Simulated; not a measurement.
# BiO6Sr2Zn, PBE: a self-consistent calculation at fixed positions

Program: an electronic-structure code (development build), plane waves with its own PAW datasets. The cell is a known structure type with other elements put in, at an estimated volume. It was generated, and needn't be a real material.

## Input

Lengths are in Å, energies in eV and positions fractional. Keys for the starting density, mixing and convergence are left out.

```yaml
crystal:
  lattice:
    - [0.0, 5.741387, 0.0]
    - [5.741387, 0.0, 0.0]
    - [2.870694, 2.870694, -4.119524]
  atoms:
    - { symbol: Bi, position: [0.5, 0.5, 0.0] }
    - { symbol: O, position: [0.257, 0.257, 0.486] }
    - { symbol: O, position: [0.743, 0.743, 0.514] }
    - { symbol: O, position: [0.2238, 0.2934, 0.0] }
    - { symbol: O, position: [0.2934, 0.7762, 0.0] }
    - { symbol: O, position: [0.7762, 0.7066, 0.0] }
    - { symbol: O, position: [0.7066, 0.2238, 0.0] }
    - { symbol: Sr, position: [0.75, 0.25, 0.5] }
    - { symbol: Sr, position: [0.25, 0.75, 0.5] }
    - { symbol: Zn, position: [0.0, 0.0, 0.0] }
kpoints:
  mp_grid: { grid: [4, 4, 5], shift: [0.0, 0.0, 0.0] }
magnetization:
  spin_polarized: false
scf:
  occupations: { method: fermi_dirac }
  lower_state_search: "off"
hamiltonian:
  pseudopotentials: { kind: paw }
  xc: pbe
basis:
  ecutwfc: 420
```

## Result

- Free energy: -26209.7004 eV per cell, -2620.9700 eV per atom (its zero depends on the PAW datasets)
- Energy extrapolated to zero smearing: -26209.6090 eV per cell
- Valence electrons: 83
- k-points at the start of the run: 42
- Spin: not polarised

Electrons near each atom are the smooth valence density's integral over a sphere (radii in Å: Bi 1.40, O 0.95, Sr 1.40, Zn 1.40). The spheres may overlap, only waves up to 11 Å⁻¹ are summed, and the values aren't ionic charges.

| Atom | Electrons |
|---|---|
| Bi 1 | 13.83 |
| O 2 | 5.68 |
| O 3 | 5.68 |
| O 4 | 5.69 |
| O 5 | 5.69 |
| O 6 | 5.69 |
| O 7 | 5.69 |
| Sr 8 | 8.00 |
| Sr 9 | 8.00 |
| Zn 10 | 11.40 |

Long-wave Fourier components of the smooth valence density, as its integral over the cell times exp(-iG·r), in electrons:

| h k l | d, Å | Re | Im |
|---|---|---|---|
| 0 1 1 | 4.710 | -2.57 | 0.00 |
| 1 0 1 | 4.710 | -2.57 | 0.00 |
| 0 1 0 | 4.710 | -2.57 | 0.00 |
| 1 0 0 | 4.710 | -2.57 | 0.00 |
| 0 0 1 | 4.120 | 17.7 | 0.00 |
| 1 1 1 | 4.060 | 16.6 | 0.00 |
| 1 -1 0 | 4.060 | 16.6 | 0.00 |
| 1 1 0 | 2.892 | 14.9 | 0.00 |
| 1 1 2 | 2.892 | 14.9 | 0.00 |
| 1 -1 1 | 2.892 | 14.9 | 0.00 |
| 1 -1 -1 | 2.892 | 14.9 | 0.00 |
| 0 2 1 | 2.871 | 17.3 | 0.00 |
| 2 0 1 | 2.871 | 17.3 | 0.00 |
| 0 1 2 | 2.478 | 1.46 | 0.00 |

This state isn't known to be the ground state.
